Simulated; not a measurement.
# Mn2Te4PbZr2Rh, a composed functional: a self-consistent calculation at fixed positions

Program: an electronic-structure code (development build), plane waves with its own PAW datasets. The cell is a stack of two films. It was generated, and needn't be a real material.

## Input

Lengths are in Å, energies in eV and positions fractional. Keys for the starting density, mixing and convergence are left out.

```yaml
crystal:
  lattice:
    - [4.416384, -0.014157, -0.032278]
    - [-2.195932, -3.801458, 0.009402]
    - [-0.117827, 0.028397, 15.92848]
  atoms:
    - { symbol: Mn, position: [0.758204, 0.545, 0.161711], spin: 4.5 }
    - { symbol: Mn, position: [0.731486, 0.525712, 0.474015], spin: 4.5 }
    - { symbol: Te, position: [0.083005, 0.199882, 0.239653] }
    - { symbol: Te, position: [0.070022, 0.200045, 0.560393] }
    - { symbol: Te, position: [0.41949, 0.875343, 0.078409] }
    - { symbol: Te, position: [0.391166, 0.857325, 0.399704] }
    - { symbol: Pb, position: [0.961013, 0.233246, 0.77451] }
    - { symbol: Zr, position: [0.60675, 0.565294, 0.845979] }
    - { symbol: Zr, position: [0.290916, 0.901857, 0.923969] }
    - { symbol: Rh, position: [0.300085, 0.905968, 0.696256], spin: 1.0 }
kpoints:
  mp_grid: { grid: [5, 5, 2], shift: [0.0, 0.0, 0.0] }
magnetization:
  spin_polarized: true
scf:
  occupations: { method: fermi_dirac }
hamiltonian:
  pseudopotentials: { kind: paw }
  xc: { exchange: r2scan, correlation: pbe }
basis:
  ecutwfc: 500
```

## Result

- Free energy: -62505.7549 eV per cell, -6250.5755 eV per atom (its zero depends on the PAW datasets)
- Energy extrapolated to zero smearing: -62505.6496 eV per cell
- Valence electrons: 149
- k-points at the start of the run: 26
- Spin: collinear
- Total spin moment of the cell: about 11.8 μB

Electrons near each atom are the smooth valence density's integral over a sphere (radii in Å: Mn 1.40, Te 1.40, Pb 1.40, Zr 1.40, Rh 1.40). The spheres may overlap, only waves up to 11 Å⁻¹ are summed, and the values aren't ionic charges. The spin moments are the program's own, from other spheres that don't overlap.

| Atom | Electrons | Spin moment, μB |
|---|---|---|
| Mn 1 | 13.91 | 4.26 |
| Mn 2 | 13.92 | 4.22 |
| Te 3 | 14.09 | -0.19 |
| Te 4 | 14.07 | -0.12 |
| Te 5 | 14.30 | -0.04 |
| Te 6 | 14.08 | -0.23 |
| Pb 7 | 12.30 | -0.01 |
| Zr 8 | 10.30 | 0.87 |
| Zr 9 | 10.23 | 0.82 |
| Rh 10 | 15.97 | 0.52 |

Long-wave Fourier components of the smooth valence density, as its integral over the cell times exp(-iG·r), in electrons:

| h k l | d, Å | Re | Im |
|---|---|---|---|
| 0 0 1 | 15.927 | -5.67 | 2.78 |
| 0 0 2 | 7.964 | -6.37 | -5.72 |
| 0 0 3 | 5.309 | -27.5 | -14.4 |
| 0 0 4 | 3.982 | 2.44 | 13.3 |
| 1 0 0 | 3.831 | -2.19 | -12.2 |
| 1 -1 0 | 3.810 | -9.67 | -6.67 |
| 0 1 0 | 3.808 | 10.0 | 5.62 |
| 1 0 -1 | 3.737 | -20.7 | -2.72 |
| 1 -1 -1 | 3.715 | -4.86 | 1.57 |
| 1 0 1 | 3.712 | -1.18 | 3.12 |
| 0 1 -1 | 3.707 | -1.19 | 1.33 |
| 0 1 1 | 3.701 | 5.22 | 19.7 |
| 1 -1 1 | 3.696 | -8.80 | -6.41 |
| 1 0 -2 | 3.472 | -13.9 | 14.5 |

This state isn't known to be the ground state.
